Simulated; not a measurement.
# La2Co2FeC, r2SCANh: a self-consistent calculation at fixed positions

Program: an electronic-structure code (development build), plane waves with its own PAW datasets. The cell is a known structure type with other elements put in, at an estimated volume. It was generated, and needn't be a real material.

## Input

Lengths are in Å, energies in eV and positions fractional. Keys for the starting density, mixing and convergence are left out.

```yaml
crystal:
  lattice:
    - [-2.089104, 3.053743, 4.539098]
    - [4.178207, 0.0, 0.0]
    - [2.089104, 3.053743, -4.539098]
  atoms:
    - { symbol: La, position: [0.18923, 0.68923, 0.81077] }
    - { symbol: La, position: [0.81077, 0.31077, 0.18923] }
    - { symbol: Co, position: [0.29332, 0.0, 0.29332], spin: 3.0 }
    - { symbol: Co, position: [0.70668, 0.0, 0.70668], spin: 3.0 }
    - { symbol: Fe, position: [0.5, 0.5, 0.5], spin: 4.0 }
    - { symbol: C, position: [0.0, 0.0, 0.0] }
kpoints:
  mp_grid: { grid: [4, 5, 4], shift: [0, 0, 0] }
magnetization:
  spin_polarized: true
scf:
  occupations: { method: cold, width: 0.1961 }
hamiltonian:
  pseudopotentials: { kind: paw }
  xc: r2scanh
basis:
  ecutwfc: 500
```

## Result

- Free energy: -27526.5383 eV per cell, -4587.7564 eV per atom (its zero depends on the PAW datasets)
- Energy extrapolated to zero smearing: -27526.5419 eV per cell
- Valence electrons: 76
- k-points at the start of the run: 27
- Spin: collinear
- Total spin moment of the cell: about 4.4 μB

Electrons near each atom are the smooth valence density's integral over a sphere (radii in Å: La 1.40, Co 1.39, Fe 1.40, C 1.06). The spheres may overlap, only waves up to 11 Å⁻¹ are summed, and the values aren't ionic charges. The spin moments are the program's own, from other spheres that don't overlap.

| Atom | Electrons | Spin moment, μB |
|---|---|---|
| La 1 | 8.21 | -0.21 |
| La 2 | 8.21 | -0.21 |
| Co 3 | 17.11 | 1.62 |
| Co 4 | 17.11 | 1.62 |
| Fe 5 | 15.44 | 3.17 |
| C 6 | 4.01 | 0.01 |

Long-wave Fourier components of the smooth valence density, as its integral over the cell times exp(-iG·r), in electrons:

| h k l | d, Å | Re | Im |
|---|---|---|---|
| 0 0 1 | 5.067 | -13.3 | 0.00 |
| 1 0 0 | 5.067 | -13.3 | 0.00 |
| 1 0 -1 | 4.539 | 36.8 | 0.00 |
| 0 1 0 | 3.796 | 14.0 | 0.00 |
| 1 -1 -1 | 3.796 | 14.0 | 0.00 |
| 0 1 1 | 3.449 | -2.18 | 0.00 |
| 1 -1 0 | 3.449 | -2.18 | 0.00 |
| 1 0 1 | 3.054 | 0.48 | 0.00 |
| 0 1 -1 | 2.746 | 11.4 | 0.00 |
| 1 1 0 | 2.746 | 11.4 | 0.00 |
| 1 -1 -2 | 2.746 | 11.4 | 0.00 |
| 2 -1 -1 | 2.746 | 11.4 | 0.00 |
| 1 0 -2 | 2.712 | -21.0 | 0.00 |
| 2 0 -1 | 2.712 | -21.0 | 0.00 |

This state isn't known to be the ground state.
